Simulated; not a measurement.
# B3La3Pt6, PBE: a self-consistent calculation at fixed positions

Program: an electronic-structure code (development build), plane waves with its own PAW datasets. The cell is strained, with displaced atoms. It was generated, and needn't be a real material.

## Input

Lengths are in Å, energies in eV and positions fractional. Keys for the starting density, mixing and convergence are left out.

```yaml
crystal:
  lattice:
    - [5.434395, -0.09433, 0.087079]
    - [-2.79889, 4.83707, 0.094372]
    - [0.12454, 0.227752, 8.17039]
  atoms:
    - { symbol: B, position: [0.488756, 0.989413, 0.50806] }
    - { symbol: B, position: [0.513211, 0.516293, 0.832306] }
    - { symbol: B, position: [0.996705, 0.500606, 0.171012] }
    - { symbol: La, position: [0.494326, 0.999388, 0.006284] }
    - { symbol: La, position: [0.498189, 0.498093, 0.330783] }
    - { symbol: La, position: [0.006252, 0.504616, 0.668638] }
    - { symbol: Pt, position: [0.15842, 0.309138, 0.000703] }
    - { symbol: Pt, position: [0.83442, 0.143412, 0.33137] }
    - { symbol: Pt, position: [0.693046, 0.842797, 0.662003] }
    - { symbol: Pt, position: [0.835099, 0.686283, 0.005768] }
    - { symbol: Pt, position: [0.158552, 0.851247, 0.33182] }
    - { symbol: Pt, position: [0.300247, 0.148968, 0.668997] }
kpoints:
  mp_grid: { grid: [4, 4, 3], shift: [0.0, 0.5, 0.5] }
magnetization:
  spin_polarized: false
scf:
  occupations: { method: fermi_dirac }
  lower_state_search: "off"
hamiltonian:
  pseudopotentials: { kind: paw }
  xc: pbe
basis:
  ecutwfc: 420
```

## Result

- Free energy: -94366.8292 eV per cell, -7863.9024 eV per atom (its zero depends on the PAW datasets)
- Energy extrapolated to zero smearing: -94366.7720 eV per cell
- Valence electrons: 150
- k-points at the start of the run: 24
- Spin: not polarised

Electrons near each atom are the smooth valence density's integral over a sphere (radii in Å: B 1.15, La 1.40, Pt 1.40). The spheres may overlap, only waves up to 11 Å⁻¹ are summed, and the values aren't ionic charges.

| Atom | Electrons |
|---|---|
| B 1 | 3.14 |
| B 2 | 3.16 |
| B 3 | 3.04 |
| La 4 | 8.27 |
| La 5 | 8.28 |
| La 6 | 8.25 |
| Pt 7 | 17.13 |
| Pt 8 | 17.17 |
| Pt 9 | 17.21 |
| Pt 10 | 17.14 |
| Pt 11 | 17.11 |
| Pt 12 | 17.09 |

Long-wave Fourier components of the smooth valence density, as the integral over the cell of the density times exp(-iG·r), in electrons:

| h k l | d, Å | Re | Im |
|---|---|---|---|
| 0 0 1 | 8.157 | 0.25 | -1.28 |
| 1 -1 0 | 4.796 | 14.6 | -0.23 |
| 0 1 0 | 4.782 | 14.2 | 1.10 |
| 1 0 0 | 4.651 | 11.7 | -0.10 |
| 0 1 1 | 4.233 | -18.0 | -1.90 |
| 1 0 1 | 4.141 | 8.89 | -13.2 |
| 1 -1 1 | 4.135 | 8.43 | 14.4 |
| 1 -1 -1 | 4.134 | 8.86 | -15.2 |
| 0 0 2 | 4.079 | -0.63 | -2.26 |
| 0 1 -1 | 4.026 | -18.0 | -0.14 |
| 1 0 -1 | 3.946 | 6.48 | 12.9 |
| 0 1 2 | 3.195 | -8.98 | 0.61 |
| 1 0 2 | 3.155 | 4.17 | 7.65 |
| 1 -1 2 | 3.107 | 5.09 | -8.09 |

This state isn't known to be the ground state.
